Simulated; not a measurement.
# MgCl2O2H4, a composed functional: a self-consistent calculation at fixed positions

Program: an electronic-structure code (development build), plane waves with its own PAW datasets. The cell is disordered. It was generated, and needn't be a real material.

## Input

Lengths are in Å, energies in eV and positions fractional. Keys for the starting density, mixing and convergence are left out.

```yaml
crystal:
  lattice:
    - [4.008769, -0.860002, 0.261149]
    - [0.531707, 5.800548, -0.342061]
    - [0.133379, -0.421208, 5.042979]
  atoms:
    - { symbol: Mg, position: [0.309923, 0.02248, 0.308318] }
    - { symbol: Cl, position: [0.726497, 0.699348, 0.521841] }
    - { symbol: Cl, position: [0.80166, 0.124294, 0.823097] }
    - { symbol: O, position: [0.937969, 0.705998, 0.960759] }
    - { symbol: O, position: [0.996976, 0.419354, 0.181617] }
    - { symbol: H, position: [0.335872, 0.449075, 0.405043] }
    - { symbol: H, position: [0.351423, 0.375926, 0.708764] }
    - { symbol: H, position: [0.274597, 0.970222, 0.804795] }
    - { symbol: H, position: [0.992725, 0.453016, 0.673758] }
kpoints:
  mp_grid: { grid: [5, 3, 4], shift: [0.5, 0.5, 0.5] }
magnetization:
  spin_polarized: false
scf:
  occupations: { method: fermi_dirac }
  lower_state_search: "off"
hamiltonian:
  pseudopotentials: { kind: paw }
  xc:
    exchange: { pbe: { weight: 1.0, kappa: 0.58, mu: 0.1512 } }
    correlation: pbesol
basis:
  ecutwfc: 420
```

## Result

- Free energy: -5222.6969 eV per cell, -580.2997 eV per atom (its zero depends on the PAW datasets)
- Energy extrapolated to zero smearing: -5222.6058 eV per cell
- Valence electrons: 40
- k-points at the start of the run: 30
- Spin: not polarised

Electrons near each atom are the smooth valence density's integral over a sphere (radii in Å: Mg 1.40, Cl 1.28, O 0.95, H 0.66). The spheres may overlap, only waves up to 11 Å⁻¹ are summed, and the values aren't ionic charges.

| Atom | Electrons |
|---|---|
| Mg 1 | 8.41 |
| Cl 2 | 6.04 |
| Cl 3 | 6.03 |
| O 4 | 5.22 |
| O 5 | 5.23 |
| H 6 | 0.42 |
| H 7 | 0.45 |
| H 8 | 0.43 |
| H 9 | 0.38 |

Long-wave Fourier components of the smooth valence density, as its integral over the cell times exp(-iG·r), in electrons:

| h k l | d, Å | Re | Im |
|---|---|---|---|
| 0 1 0 | 5.744 | 2.95 | 1.97 |
| 0 0 1 | 4.993 | 0.68 | -3.91 |
| 1 0 0 | 4.060 | 7.48 | 2.06 |
| 0 1 -1 | 4.031 | -0.14 | -0.66 |
| 0 1 1 | 3.551 | -3.64 | -1.77 |
| 1 -1 0 | 3.502 | -2.71 | -6.54 |
| 1 0 1 | 3.300 | -1.48 | 2.84 |
| 1 1 0 | 3.156 | -10.6 | -4.46 |
| 1 -1 1 | 3.104 | -10.9 | 4.40 |
| 1 0 -1 | 3.018 | 16.7 | 1.86 |
| 0 2 0 | 2.872 | 3.86 | -4.24 |
| 1 -1 -1 | 2.677 | 1.07 | -3.30 |
| 1 1 1 | 2.669 | -7.34 | 12.5 |
| 1 1 -1 | 2.667 | 9.80 | -1.56 |

This state isn't known to be the ground state.
